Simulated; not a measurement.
# Sr2O12Ge2Te2, r2SCAN: a self-consistent calculation at fixed positions

Program: an electronic-structure code (development build), plane waves with its own PAW datasets. The cell is disordered. It was generated, and needn't be a real material.

## Input

Lengths are in Å, energies in eV and positions fractional. Keys for the starting density, mixing and convergence are left out.

```yaml
crystal:
  lattice:
    - [6.529768, -0.028349, -0.311728]
    - [-0.680773, 5.23933, -1.269258]
    - [-0.270242, -0.229756, 8.025367]
  atoms:
    - { symbol: Sr, position: [0.159085, 0.698388, 0.852469] }
    - { symbol: Sr, position: [0.254949, 0.098774, 0.542027] }
    - { symbol: O, position: [0.859318, 0.789512, 0.421416] }
    - { symbol: O, position: [0.595261, 0.816606, 0.954135] }
    - { symbol: O, position: [0.183043, 0.232395, 0.997572] }
    - { symbol: O, position: [0.869787, 0.974122, 0.663562] }
    - { symbol: O, position: [0.739083, 0.568734, 0.110312] }
    - { symbol: O, position: [0.172635, 0.051553, 0.182609] }
    - { symbol: O, position: [0.639484, 0.755587, 0.712171] }
    - { symbol: O, position: [0.529881, 0.906471, 0.191446] }
    - { symbol: O, position: [0.844164, 0.426633, 0.406657] }
    - { symbol: O, position: [0.878498, 0.070309, 0.314337] }
    - { symbol: O, position: [0.776173, 0.13858, 0.100972] }
    - { symbol: O, position: [0.894464, 0.194827, 0.897951] }
    - { symbol: Ge, position: [0.53235, 0.229323, 0.909573] }
    - { symbol: Ge, position: [0.734256, 0.346452, 0.654932] }
    - { symbol: Te, position: [0.09277, 0.565338, 0.229886] }
    - { symbol: Te, position: [0.491003, 0.369251, 0.265836] }
kpoints:
  mp_grid: { grid: [3, 4, 3], shift: [0.0, 0.5, 0.0] }
magnetization:
  spin_polarized: false
scf:
  occupations: { method: methfessel_paxton, width: 0.0586 }
  lower_state_search: "off"
hamiltonian:
  pseudopotentials: { kind: paw }
  xc: r2scan
basis:
  ecutwfc: 500
```

## Result

- Free energy: -36487.3266 eV per cell, -2027.0737 eV per atom (its zero depends on the PAW datasets)
- Energy extrapolated to zero smearing: -36487.3273 eV per cell
- Valence electrons: 152
- k-points at the start of the run: 18
- Spin: not polarised

Electrons near each atom are the smooth valence density's integral over a sphere (radii in Å: Sr 1.40, O 0.95, Ge 1.40, Te 1.40). The spheres may overlap, only waves up to 11 Å⁻¹ are summed, and the values aren't ionic charges.

| Atom | Electrons |
|---|---|
| Sr 1 | 7.91 |
| Sr 2 | 7.99 |
| O 3 | 5.34 |
| O 4 | 5.28 |
| O 5 | 5.42 |
| O 6 | 5.33 |
| O 7 | 5.39 |
| O 8 | 5.39 |
| O 9 | 5.34 |
| O 10 | 5.31 |
| O 11 | 5.43 |
| O 12 | 5.25 |
| O 13 | 5.31 |
| O 14 | 5.34 |
| Ge 15 | 12.62 |
| Ge 16 | 12.58 |
| Te 17 | 13.78 |
| Te 18 | 13.78 |

Long-wave Fourier components of the smooth valence density, as the integral over the cell of the density times exp(-iG·r), in electrons:

| h k l | d, Å | Re | Im |
|---|---|---|---|
| 0 0 1 | 7.711 | 14.0 | -15.3 |
| 1 0 0 | 6.447 | -1.09 | 22.2 |
| 1 0 -1 | 5.256 | 0.30 | -1.18 |
| 0 1 0 | 5.197 | -2.31 | -22.5 |
| 0 1 -1 | 4.974 | 1.61 | -15.4 |
| 1 0 1 | 4.686 | -22.4 | -12.2 |
| 1 -1 0 | 4.365 | -4.39 | -13.6 |
| 1 -1 1 | 4.064 | -8.15 | 5.40 |
| 0 0 2 | 3.856 | -17.2 | -1.56 |
| 0 1 1 | 3.855 | 4.45 | 4.97 |
| 1 1 -1 | 3.823 | -12.4 | -1.92 |
| 1 1 0 | 3.788 | 5.59 | 7.89 |
| 0 1 -2 | 3.594 | 12.7 | -5.05 |
| 1 -1 -1 | 3.579 | -6.17 | 12.8 |

This state isn't known to be the ground state.
